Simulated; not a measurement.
# Co2Ga2, a composed functional: a self-consistent calculation at fixed positions

Program: an electronic-structure code (development build), plane waves with its own PAW datasets. The cell is strained, with displaced atoms. It was generated, and needn't be a real material.

## Input

Lengths are in Å, energies in eV and positions fractional. Keys for the starting density, mixing and convergence are left out.

```yaml
crystal:
  lattice:
    - [5.638433, -0.002055, -0.041616]
    - [-0.001028, 2.828569, 0.005678]
    - [-0.020808, 0.005678, 2.81681]
  atoms:
    - { symbol: Co, position: [0.99294, 0.982935, 0.971357] }
    - { symbol: Co, position: [0.50478, 0.971596, 0.028863] }
    - { symbol: Ga, position: [0.236864, 0.517506, 0.529647] }
    - { symbol: Ga, position: [0.753211, 0.493484, 0.501995] }
kpoints:
  mp_grid: { grid: [3, 6, 6], shift: [0.5, 0.0, 0.0] }
magnetization:
  spin_polarized: false
scf:
  occupations: { method: cold, width: 0.0279 }
  lower_state_search: "off"
hamiltonian:
  pseudopotentials: { kind: paw }
  xc: { exchange: pbe, correlation: lyp }
basis:
  ecutwfc: 420
```

## Result

- Free energy: -17819.2551 eV per cell, -4454.8138 eV per atom (its zero depends on the PAW datasets)
- Energy extrapolated to zero smearing: -17819.2547 eV per cell
- Valence electrons: 60
- k-points at the start of the run: 56
- Spin: not polarised

Electrons near each atom are the smooth valence density's integral over a sphere (radii in Å: Co 1.39, Ga 1.40). The spheres may overlap, only waves up to 11 Å⁻¹ are summed, and the values aren't ionic charges.

| Atom | Electrons |
|---|---|
| Co 1 | 17.23 |
| Co 2 | 17.06 |
| Ga 3 | 12.62 |
| Ga 4 | 12.70 |

Long-wave Fourier components of the smooth valence density, as its integral over the cell times exp(-iG·r), in electrons:

| h k l | d, Å | Re | Im |
|---|---|---|---|
| 1 0 0 | 5.638 | 1.17 | 1.20 |
| 0 1 0 | 2.829 | 6.75 | 4.14 |
| 2 0 0 | 2.819 | 7.01 | -0.75 |
| 0 0 1 | 2.817 | 6.70 | 1.75 |
| 1 0 -1 | 2.535 | -2.23 | -3.63 |
| 1 -1 0 | 2.529 | -1.85 | 1.52 |
| 1 1 0 | 2.527 | 0.41 | 0.03 |
| 1 0 1 | 2.505 | 0.56 | 4.93 |
| 2 0 -1 | 2.007 | 32.6 | 2.48 |
| 0 1 1 | 2.000 | 32.3 | 0.86 |
| 2 -1 0 | 1.997 | 32.4 | -1.12 |
| 2 1 0 | 1.996 | 32.7 | 3.37 |
| 0 1 -1 | 1.992 | 32.2 | 3.56 |
| 2 0 1 | 1.978 | 32.1 | -0.26 |

This state isn't known to be the ground state.
